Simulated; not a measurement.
# S2Tl3Cs, Hartree-Fock: a self-consistent calculation at fixed positions

Program: an electronic-structure code (development build), plane waves with its own PAW datasets. The cell is a known structure type with other elements put in, at an estimated volume. It was generated, and needn't be a real material.

## Input

Lengths are in Å, energies in eV and positions fractional. Keys for the starting density, mixing and convergence are left out.

```yaml
crystal:
  lattice:
    - [6.696143, 0.0, 0.0]
    - [-3.348071, 5.79903, 0.0]
    - [0.0, 0.0, 5.493605]
  atoms:
    - { symbol: S, position: [0.6667, 0.3333, 0.293] }
    - { symbol: S, position: [0.3333, 0.6667, 0.707] }
    - { symbol: Tl, position: [0.5, 0.0, 0.0] }
    - { symbol: Tl, position: [0.0, 0.5, 0.0] }
    - { symbol: Tl, position: [0.5, 0.5, 0.0] }
    - { symbol: Cs, position: [0.0, 0.0, 0.5] }
kpoints:
  mp_grid: { grid: [2, 2, 2], shift: [0, 0, 0] }
magnetization:
  spin_polarized: false
scf:
  occupations: { method: gaussian, width: 0.0132 }
hamiltonian:
  pseudopotentials: { kind: paw }
  xc: hf
basis:
  ecutwfc: 420
```

## Result

The hybrid ran on the mesh above. Its free energy and density were then corrected to a 3×3×4 mesh, by adding the change that a PBE run showed between the two meshes.

- Free energy: -41309.3610 eV per cell, -6884.8935 eV per atom (its zero depends on the PAW datasets)
- Valence electrons: 60
- k-points at the start of the run: 6
- Spin: not polarised

Electrons near each atom are the smooth valence density's integral over a sphere (radii in Å: S 1.32, Tl 1.40, Cs 1.40). The spheres may overlap, only waves up to 11 Å⁻¹ are summed, and the values aren't ionic charges.

| Atom | Electrons |
|---|---|
| S 1 | 5.48 |
| S 2 | 5.48 |
| Tl 3 | 11.30 |
| Tl 4 | 11.30 |
| Tl 5 | 11.27 |
| Cs 6 | 6.66 |

Long-wave Fourier components of the smooth valence density, as its integral over the cell times exp(-iG·r), in electrons:

| h k l | d, Å | Re | Im |
|---|---|---|---|
| 0 1 0 | 5.799 | -9.34 | 0.00 |
| 1 0 0 | 5.799 | -9.34 | 0.00 |
| 1 -1 0 | 5.799 | -9.37 | 0.00 |
| 0 0 1 | 5.494 | 22.3 | 0.00 |
| 0 1 1 | 3.988 | -18.8 | 0.00 |
| 0 1 -1 | 3.988 | -5.73 | 0.00 |
| 1 0 1 | 3.988 | -5.73 | 0.00 |
| 1 0 -1 | 3.988 | -18.8 | 0.00 |
| 1 -1 1 | 3.988 | -18.9 | 0.00 |
| 1 -1 -1 | 3.988 | -5.75 | 0.00 |
| 1 1 0 | 3.348 | 2.37 | 0.00 |
| 2 -1 0 | 3.348 | 2.47 | 0.00 |
| 1 -2 0 | 3.348 | 2.47 | 0.00 |
| 0 2 0 | 2.900 | 20.3 | 0.00 |

This state isn't known to be the ground state.
